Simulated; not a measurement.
# Ga2H2Sr, PBE: a self-consistent calculation at fixed positions

Program: an electronic-structure code (development build), plane waves with its own PAW datasets. The cell is a crystal's, with a point defect. It was generated, and needn't be a real material.

## Input

Lengths are in Å, energies in eV and positions fractional. Keys for the starting density, mixing and convergence are left out.

```yaml
crystal:
  lattice:
    - [2.098717, 3.760258, 0.005094]
    - [-2.12985, 3.778232, -0.019914]
    - [0.026749, -0.009152, 4.549467]
  atoms:
    - { symbol: Ga, position: [0.363768, 0.35425, 0.478994] }
    - { symbol: H, position: [0.667388, 0.686768, 0.525953] }
    - { symbol: Ga, position: [0.291013, 0.32928, 0.127616] }
    - { symbol: H, position: [0.680027, 0.658219, 0.923639] }
    - { symbol: Sr, position: [0.001784, 0.99245, 0.998792] }
kpoints:
  mp_grid: { grid: [5, 5, 4], shift: [0.5, 0.0, 0.0] }
magnetization:
  spin_polarized: false
scf:
  occupations: { method: fermi_dirac }
  lower_state_search: "off"
hamiltonian:
  pseudopotentials: { kind: paw }
  xc: pbe
basis:
  ecutwfc: 420
```

## Result

- Free energy: -11131.9066 eV per cell, -2226.3813 eV per atom (its zero depends on the PAW datasets)
- Energy extrapolated to zero smearing: -11131.8848 eV per cell
- Valence electrons: 38
- k-points at the start of the run: 51
- Spin: not polarised

Electrons near each atom are the smooth valence density's integral over a sphere (radii in Å: Ga 1.40, H 0.66, Sr 1.40). The spheres may overlap, only waves up to 11 Å⁻¹ are summed, and the values aren't ionic charges.

| Atom | Electrons |
|---|---|
| Ga 1 | 13.67 |
| H 2 | 0.48 |
| Ga 3 | 14.04 |
| H 4 | 0.57 |
| Sr 5 | 8.39 |

Long-wave Fourier components of the smooth valence density, as its integral over the cell times exp(-iG·r), in electrons:

| h k l | d, Å | Re | Im |
|---|---|---|---|
| 0 0 1 | 4.549 | 3.57 | -8.75 |
| 1 1 0 | 3.769 | -4.51 | 15.8 |
| 0 1 0 | 3.701 | -5.98 | -15.2 |
| 1 0 0 | 3.675 | -4.19 | -16.0 |
| 1 1 -1 | 2.908 | -4.14 | -8.98 |
| 1 1 1 | 2.897 | 7.69 | 0.47 |
| 0 1 -1 | 2.888 | 13.7 | -1.92 |
| 1 0 1 | 2.870 | 1.16 | 2.94 |
| 0 1 1 | 2.854 | -0.23 | 5.29 |
| 1 0 -1 | 2.847 | 15.9 | -1.61 |
| 0 0 2 | 2.275 | 10.8 | -5.10 |
| 1 2 0 | 2.168 | 17.2 | -0.81 |
| 2 1 0 | 2.152 | 16.2 | 0.21 |
| 1 -1 0 | 2.114 | 17.7 | 1.11 |

This state isn't known to be the ground state.
